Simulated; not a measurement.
# Lu2In2S4O2, r2SCAN: a self-consistent calculation at fixed positions

Program: an electronic-structure code (development build), plane waves with its own PAW datasets. The cell is a known structure type with other elements put in, then strained and with its atoms displaced. It was generated, and needn't be a real material.

## Input

Lengths are in Å, energies in eV and positions fractional. Keys for the starting density, mixing and convergence are left out.

```yaml
crystal:
  lattice:
    - [4.162761, 0.051786, 0.148054]
    - [0.051565, 4.001777, 0.075213]
    - [0.46005, 0.234708, 12.252508]
  atoms:
    - { symbol: Lu, position: [0.233736, 0.211685, 0.102163] }
    - { symbol: Lu, position: [0.742403, 0.782969, 0.905773] }
    - { symbol: In, position: [0.227863, 0.245195, 0.617054] }
    - { symbol: In, position: [0.713488, 0.778632, 0.388427] }
    - { symbol: S, position: [0.226705, 0.271862, 0.420418] }
    - { symbol: S, position: [0.767348, 0.79504, 0.588637] }
    - { symbol: S, position: [0.29038, 0.210857, 0.784538] }
    - { symbol: S, position: [0.727423, 0.755019, 0.215518] }
    - { symbol: O, position: [0.744441, 0.24967, 0.990467] }
    - { symbol: O, position: [0.210437, 0.725369, 0.003755] }
kpoints:
  mp_grid: { grid: [4, 5, 2], shift: [0.0, 0.0, 0.5] }
magnetization:
  spin_polarized: false
scf:
  occupations: { method: gaussian, width: 0.2836 }
  lower_state_search: "off"
hamiltonian:
  pseudopotentials: { kind: paw }
  xc: r2scan
basis:
  ecutwfc: 500
```

## Result

- Free energy: -45483.2499 eV per cell, -4548.3250 eV per atom (its zero depends on the PAW datasets)
- Energy extrapolated to zero smearing: -45483.2499 eV per cell
- Valence electrons: 112
- k-points at the start of the run: 20
- Spin: not polarised

Electrons near each atom are the smooth valence density's integral over a sphere (radii in Å: Lu 1.40, In 1.40, S 1.32, O 0.95). The spheres may overlap, only waves up to 11 Å⁻¹ are summed, and the values aren't ionic charges.

| Atom | Electrons |
|---|---|
| Lu 1 | 22.61 |
| Lu 2 | 22.73 |
| In 3 | 11.70 |
| In 4 | 11.60 |
| S 5 | 5.37 |
| S 6 | 5.35 |
| S 7 | 5.57 |
| S 8 | 5.53 |
| O 9 | 5.69 |
| O 10 | 5.67 |

Long-wave Fourier components of the smooth valence density, as its integral over the cell times exp(-iG·r), in electrons:

| h k l | d, Å | Re | Im |
|---|---|---|---|
| 0 0 1 | 12.222 | 25.2 | -0.13 |
| 0 0 2 | 6.111 | 24.9 | -0.66 |
| 1 0 0 | 4.153 | 0.78 | 0.19 |
| 0 0 3 | 4.074 | 5.24 | 0.86 |
| 1 0 1 | 4.022 | -6.07 | 0.77 |
| 0 1 0 | 3.999 | 11.5 | -0.05 |
| 1 0 -1 | 3.849 | 9.00 | 0.84 |
| 0 1 1 | 3.842 | -1.42 | 0.93 |
| 0 1 -1 | 3.760 | 10.5 | 0.56 |
| 1 0 2 | 3.557 | -41.0 | -3.83 |
| 0 1 2 | 3.404 | -39.4 | 1.42 |
| 1 0 -2 | 3.325 | 45.3 | 7.70 |
| 0 1 -2 | 3.291 | 41.9 | 2.12 |
| 0 0 4 | 3.056 | -31.5 | 4.69 |

This state isn't known to be the ground state.
